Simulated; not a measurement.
# Ge4Pt4Se4, PBE: a self-consistent calculation at fixed positions

Program: an electronic-structure code (development build), plane waves with its own PAW datasets. The cell is strained, with displaced atoms. It was generated, and needn't be a real material.

## Input

Lengths are in Å, energies in eV and positions fractional. Keys for the starting density, mixing and convergence are left out.

```yaml
crystal:
  lattice:
    - [5.914697, 0.065474, 0.024915]
    - [0.066095, 5.998306, -0.108545]
    - [0.02482, -0.107115, 6.103866]
  atoms:
    - { symbol: Ge, position: [0.372973, 0.148181, 0.611864] }
    - { symbol: Ge, position: [0.614247, 0.88527, 0.093238] }
    - { symbol: Ge, position: [0.11896, 0.139025, 0.122686] }
    - { symbol: Ge, position: [0.885346, 0.846503, 0.585592] }
    - { symbol: Pt, position: [0.999829, 0.736417, 0.003311] }
    - { symbol: Pt, position: [0.97751, 0.234016, 0.519892] }
    - { symbol: Pt, position: [0.501381, 0.744832, 0.487982] }
    - { symbol: Pt, position: [0.505171, 0.24632, 0.992834] }
    - { symbol: Se, position: [0.645933, 0.392423, 0.375714] }
    - { symbol: Se, position: [0.383337, 0.628657, 0.837439] }
    - { symbol: Se, position: [0.876523, 0.382182, 0.850676] }
    - { symbol: Se, position: [0.12582, 0.635994, 0.357427] }
kpoints:
  mp_grid: { grid: [3, 3, 3], shift: [0.5, 0.5, 0.5] }
magnetization:
  spin_polarized: false
scf:
  occupations: { method: fermi_dirac }
  lower_state_search: "off"
hamiltonian:
  pseudopotentials: { kind: paw }
  xc: pbe
basis:
  ecutwfc: 420
```

## Result

- Free energy: -89151.9400 eV per cell, -7429.3283 eV per atom (its zero depends on the PAW datasets)
- Energy extrapolated to zero smearing: -89151.9284 eV per cell
- Valence electrons: 192
- k-points at the start of the run: 14
- Spin: not polarised

Electrons near each atom are the smooth valence density's integral over a sphere (radii in Å: Ge 1.40, Pt 1.40, Se 1.40). The spheres may overlap, only waves up to 11 Å⁻¹ are summed, and the values aren't ionic charges.

| Atom | Electrons |
|---|---|
| Ge 1 | 12.97 |
| Ge 2 | 13.08 |
| Ge 3 | 12.88 |
| Ge 4 | 13.15 |
| Pt 5 | 17.25 |
| Pt 6 | 17.43 |
| Pt 7 | 17.39 |
| Pt 8 | 17.23 |
| Se 9 | 15.37 |
| Se 10 | 15.28 |
| Se 11 | 15.48 |
| Se 12 | 15.36 |

Long-wave Fourier components of the smooth valence density, as the integral over the cell of the density times exp(-iG·r), in electrons:

| h k l | d, Å | Re | Im |
|---|---|---|---|
| 0 0 1 | 6.101 | -3.86 | 2.53 |
| 0 1 0 | 5.994 | -8.77 | 1.47 |
| 1 0 0 | 5.913 | 1.19 | 3.52 |
| 0 1 -1 | 4.354 | -1.91 | 1.58 |
| 1 0 1 | 4.265 | -1.79 | -4.13 |
| 1 1 0 | 4.258 | 3.80 | -2.28 |
| 1 0 -1 | 4.227 | -1.89 | 0.46 |
| 0 1 1 | 4.201 | 5.77 | -5.20 |
| 1 -1 0 | 4.164 | -4.98 | -2.48 |
| 1 1 -1 | 3.523 | -11.6 | 18.4 |
| 1 -1 1 | 3.490 | -9.06 | -14.6 |
| 1 1 1 | 3.461 | -2.93 | 18.1 |
| 1 -1 -1 | 3.390 | -0.22 | -13.8 |
| 0 0 2 | 3.050 | 43.3 | 4.59 |

This state isn't known to be the ground state.
